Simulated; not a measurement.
# CdAu, a composed functional: a self-consistent calculation at fixed positions

Program: an electronic-structure code (development build), plane waves with its own PAW datasets. The cell is a known structure type with other elements put in, at an estimated volume. It was generated, and needn't be a real material.

## Input

Lengths are in Å, energies in eV and positions fractional. Keys for the starting density, mixing and convergence are left out.

```yaml
crystal:
  lattice:
    - [3.183921, 0.0, 0.0]
    - [0.0, 3.183921, 0.0]
    - [0.0, 0.0, 3.818476]
  atoms:
    - { symbol: Cd, position: [0.0, 0.0, 0.0] }
    - { symbol: Au, position: [0.5, 0.5, 0.5] }
kpoints:
  mp_grid: { grid: [6, 6, 5], shift: [0.5, 0.5, 0.0] }
magnetization:
  spin_polarized: false
scf:
  occupations: { method: fermi_dirac, width: 0.0421 }
  lower_state_search: "off"
hamiltonian:
  pseudopotentials: { kind: paw }
  xc: { exchange: r2scan, correlation: pbesol }
basis:
  ecutwfc: 500
```

## Result

- Free energy: -21454.8691 eV per cell, -10727.4346 eV per atom (its zero depends on the PAW datasets)
- Energy extrapolated to zero smearing: -21454.8660 eV per cell
- Valence electrons: 39
- k-points at the start of the run: 18
- Spin: not polarised

Electrons near each atom are the smooth valence density's integral over a sphere (radii in Å: Cd 1.40, Au 1.40). The spheres may overlap, only waves up to 11 Å⁻¹ are summed, and the values aren't ionic charges.

| Atom | Electrons |
|---|---|
| Cd 1 | 18.74 |
| Au 2 | 17.83 |

Long-wave Fourier components of the smooth valence density, as the integral over the cell of the density times exp(-iG·r), in electrons:

| h k l | d, Å | Re | Im |
|---|---|---|---|
| 0 0 1 | 3.818 | 1.41 | 0.00 |
| 0 1 0 | 3.184 | 1.62 | 0.00 |
| 1 0 0 | 3.184 | 1.62 | 0.00 |
| 0 1 1 | 2.445 | 20.9 | 0.00 |
| 0 1 -1 | 2.445 | 20.9 | 0.00 |
| 1 0 1 | 2.445 | 20.9 | 0.00 |
| 1 0 -1 | 2.445 | 20.9 | 0.00 |
| 1 1 0 | 2.251 | 19.1 | 0.00 |
| 1 -1 0 | 2.251 | 19.1 | 0.00 |
| 1 1 1 | 1.939 | 2.22 | 0.00 |
| 1 1 -1 | 1.939 | 2.22 | 0.00 |
| 1 -1 1 | 1.939 | 2.22 | 0.00 |
| 1 -1 -1 | 1.939 | 2.22 | 0.00 |
| 0 0 2 | 1.909 | 15.3 | 0.00 |

This state isn't known to be the ground state.
